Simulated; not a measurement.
# Sc2Ge2Au, a composed functional: a self-consistent calculation at fixed positions

Program: an electronic-structure code (development build), plane waves with its own PAW datasets. The cell is a crystal's, with a point defect. It was generated, and needn't be a real material.

## Input

Lengths are in Å, energies in eV and positions fractional. Keys for the starting density, mixing and convergence are left out.

```yaml
crystal:
  lattice:
    - [2.133277, 3.838288, 0.052417]
    - [-2.278874, 3.922349, 0.035361]
    - [0.027102, 0.080529, 7.024327]
  atoms:
    - { symbol: Sc, position: [0.035298, 0.975399, 0.976595] }
    - { symbol: Sc, position: [0.991595, 0.050075, 0.514963] }
    - { symbol: Ge, position: [0.325557, 0.348502, 0.29151] }
    - { symbol: Ge, position: [0.683795, 0.664093, 0.790782] }
    - { symbol: Au, position: [0.324898, 0.326634, 0.691591] }
kpoints:
  mp_grid: { grid: [5, 5, 3], shift: [0.0, 0.5, 0.5] }
magnetization:
  spin_polarized: false
scf:
  occupations: { method: fermi_dirac }
  lower_state_search: "off"
hamiltonian:
  pseudopotentials: { kind: paw }
  xc: { exchange: r2scan, correlation: pbe }
basis:
  ecutwfc: 500
```

## Result

- Free energy: -26049.2140 eV per cell, -5209.8428 eV per atom (its zero depends on the PAW datasets)
- Energy extrapolated to zero smearing: -26049.1606 eV per cell
- Valence electrons: 69
- k-points at the start of the run: 38
- Spin: not polarised

Electrons near each atom are the smooth valence density's integral over a sphere (radii in Å: Sc 1.40, Ge 1.40, Au 1.40). The spheres may overlap, only waves up to 11 Å⁻¹ are summed, and the values aren't ionic charges.

| Atom | Electrons |
|---|---|
| Sc 1 | 9.24 |
| Sc 2 | 9.38 |
| Ge 3 | 12.73 |
| Ge 4 | 13.10 |
| Au 5 | 18.02 |

Long-wave Fourier components of the smooth valence density, as its integral over the cell times exp(-iG·r), in electrons:

| h k l | d, Å | Re | Im |
|---|---|---|---|
| 0 0 1 | 7.023 | -6.33 | 18.3 |
| 0 1 0 | 3.897 | -4.04 | -13.2 |
| 1 1 0 | 3.877 | -4.89 | 9.70 |
| 1 0 0 | 3.772 | -1.16 | -13.3 |
| 0 0 2 | 3.511 | -14.6 | 2.30 |
| 1 1 1 | 3.428 | 10.0 | -13.6 |
| 0 1 1 | 3.414 | -3.47 | 8.53 |
| 0 1 -1 | 3.402 | 8.43 | 15.1 |
| 1 1 -1 | 3.362 | -4.90 | -0.48 |
| 1 0 1 | 3.349 | -5.08 | 3.74 |
| 1 0 -1 | 3.298 | 8.96 | 10.2 |
| 1 1 2 | 2.633 | 28.1 | -8.40 |
| 0 1 2 | 2.614 | 15.4 | 4.44 |
| 0 1 -2 | 2.603 | 29.0 | 6.41 |

This state isn't known to be the ground state.
